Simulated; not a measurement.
# V2Cl2O6, r2SCAN: a self-consistent calculation at fixed positions

Program: an electronic-structure code (development build), plane waves with its own PAW datasets. The cell is a known structure type with other elements put in, at an estimated volume. It was generated, and needn't be a real material.

## Input

Lengths are in Å, energies in eV and positions fractional. Keys for the starting density, mixing and convergence are left out.

```yaml
crystal:
  lattice:
    - [5.10693821, 0.0, 0.0]
    - [-2.55346911, 4.42274103, 0.0]
    - [-2.55346911, 1.47424734, 5.51755389]
  atoms:
    - { symbol: V, position: [0.0, 0.0, 0.0], spin: 2.0 }
    - { symbol: V, position: [0.5, 0.5, 0.5], spin: 2.0 }
    - { symbol: Cl, position: [0.25, 0.75, 0.75], spin: 0.0 }
    - { symbol: Cl, position: [0.75, 0.25, 0.25], spin: 0.0 }
    - { symbol: O, position: [0.5274, 0.75, 0.75], spin: 0.0 }
    - { symbol: O, position: [0.25, 0.0274, 0.75], spin: 0.0 }
    - { symbol: O, position: [0.9726, 0.4726, 0.75], spin: 0.0 }
    - { symbol: O, position: [0.4726, 0.25, 0.25], spin: 0.0 }
    - { symbol: O, position: [0.75, 0.9726, 0.25], spin: 0.0 }
    - { symbol: O, position: [0.0274, 0.5274, 0.25], spin: 0.0 }
kpoints:
  mp_grid: { grid: [4, 4, 3], shift: [0.5, 0.5, 0.5] }
magnetization:
  spin_polarized: true
  magnetic_field: -69.63
scf:
  occupations: { method: methfessel_paxton, width: 0.0101 }
hamiltonian:
  pseudopotentials: { kind: paw }
  xc: r2scan
basis:
  ecutwfc: 500
```

## Result

- Free energy: -11391.6485 eV per cell, -1139.1648 eV per atom (its zero depends on the PAW datasets)
- Energy extrapolated to zero smearing: -11391.6485 eV per cell
- Valence electrons: 76
- k-points at the start of the run: 16
- Spin: collinear
- Total spin moment of the cell: about -7.7 μB

Electrons near each atom are the smooth valence density's integral over a sphere (radii in Å: V 1.40, Cl 1.28, O 0.95). The spheres may overlap, only waves up to 11 Å⁻¹ are summed, and the values aren't ionic charges. The spin moments are the program's own, from other spheres that don't overlap.

| Atom | Electrons | Spin moment, μB |
|---|---|---|
| V 1 | 11.73 | -2.50 |
| V 2 | 11.73 | -2.50 |
| Cl 3 | 10.24 | -0.08 |
| Cl 4 | 10.24 | -0.08 |
| O 5 | 6.07 | -0.10 |
| O 6 | 6.07 | -0.10 |
| O 7 | 6.07 | -0.10 |
| O 8 | 6.07 | -0.10 |
| O 9 | 6.07 | -0.10 |
| O 10 | 6.07 | -0.10 |

Long-wave Fourier components of the smooth valence density, as its integral over the cell times exp(-iG·r), in electrons:

| h k l | d, Å | Re | Im |
|---|---|---|---|
| 1 0 -1 | 3.901 | 4.02 | 0.00 |
| 0 1 1 | 3.901 | 4.02 | 0.00 |
| 1 -1 0 | 3.901 | 4.02 | 0.00 |
| 0 1 -1 | 3.022 | 29.0 | 0.00 |
| 1 0 1 | 3.022 | 29.0 | 0.00 |
| 1 -1 -2 | 3.022 | 29.0 | 0.00 |
| 0 0 2 | 2.759 | -14.3 | 0.00 |
| 2 -1 -1 | 2.554 | 9.97 | 0.00 |
| 1 1 0 | 2.554 | 9.97 | 0.00 |
| 1 -2 -1 | 2.554 | 9.97 | 0.00 |
| 1 1 -1 | 2.317 | -16.8 | 0.00 |
| 2 -1 0 | 2.317 | -16.8 | 0.00 |
| 2 -1 -2 | 2.317 | 16.8 | 0.00 |
| 1 1 1 | 2.317 | 16.8 | 0.00 |

A later search on this cell and these settings reached a state 4.7 meV per atom lower, so the state above isn't the ground state.
